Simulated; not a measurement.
# B2Au2Yb2, r2SCAN: a self-consistent calculation at fixed positions

Program: an electronic-structure code (development build), plane waves with its own PAW datasets. The cell is a known structure type with other elements put in, at an estimated volume. It was generated, and needn't be a real material.

## Input

Lengths are in Å, energies in eV and positions fractional. Keys for the starting density, mixing and convergence are left out.

```yaml
crystal:
  lattice:
    - [-2.101381, 3.356379, 3.618753]
    - [4.202762, 0.0, 0.0]
    - [2.101381, 3.356379, -3.618753]
  atoms:
    - { symbol: B, position: [0.656, 0.341, 0.974] }
    - { symbol: B, position: [0.026, 0.341, 0.344] }
    - { symbol: Au, position: [0.2275, 0.0057, 0.2161] }
    - { symbol: Au, position: [0.7839, 0.0057, 0.7725] }
    - { symbol: Yb, position: [0.6371, 0.6371, 0.3629] }
    - { symbol: Yb, position: [0.2077, 0.7077, 0.7923] }
kpoints:
  mp_grid: { grid: [4, 5, 4], shift: [0.5, 0.5, 0.5] }
magnetization:
  spin_polarized: false
scf:
  occupations: { method: methfessel_paxton, width: 0.0245 }
  lower_state_search: "off"
hamiltonian:
  pseudopotentials: { kind: paw }
  xc: r2scan
basis:
  ecutwfc: 500
```

## Result

- Free energy: -54253.1199 eV per cell, -9042.1867 eV per atom (its zero depends on the PAW datasets)
- Energy extrapolated to zero smearing: -54253.1198 eV per cell
- Valence electrons: 92
- k-points at the start of the run: 26
- Spin: not polarised

Electrons near each atom are the smooth valence density's integral over a sphere (radii in Å: B 1.15, Au 1.40, Yb 1.40). The spheres may overlap, only waves up to 11 Å⁻¹ are summed, and the values aren't ionic charges.

| Atom | Electrons |
|---|---|
| B 1 | 2.42 |
| B 2 | 2.42 |
| Au 3 | 18.06 |
| Au 4 | 18.06 |
| Yb 5 | 22.10 |
| Yb 6 | 22.12 |

Long-wave Fourier components of the smooth valence density, as its integral over the cell times exp(-iG·r), in electrons:

| h k l | d, Å | Re | Im |
|---|---|---|---|
| 0 0 1 | 4.922 | -1.40 | 2.83 |
| 1 0 0 | 4.922 | -1.40 | -2.83 |
| 0 1 0 | 3.634 | 8.56 | 27.4 |
| 1 -1 -1 | 3.634 | 8.55 | 27.4 |
| 1 0 -1 | 3.619 | 7.09 | -25.9 |
| 0 1 1 | 3.562 | 3.29 | 0.00 |
| 1 -1 0 | 3.562 | 3.29 | 0.00 |
| 1 0 1 | 3.356 | 8.63 | 0.00 |
| 0 1 -1 | 2.539 | 14.2 | -7.98 |
| 1 1 0 | 2.539 | 14.2 | -7.98 |
| 1 -1 -2 | 2.539 | 14.2 | -7.98 |
| 2 -1 -1 | 2.539 | 14.2 | -7.98 |
| 0 1 2 | 2.466 | -30.4 | -26.4 |
| 1 1 1 | 2.466 | -30.4 | 26.4 |

This state isn't known to be the ground state.
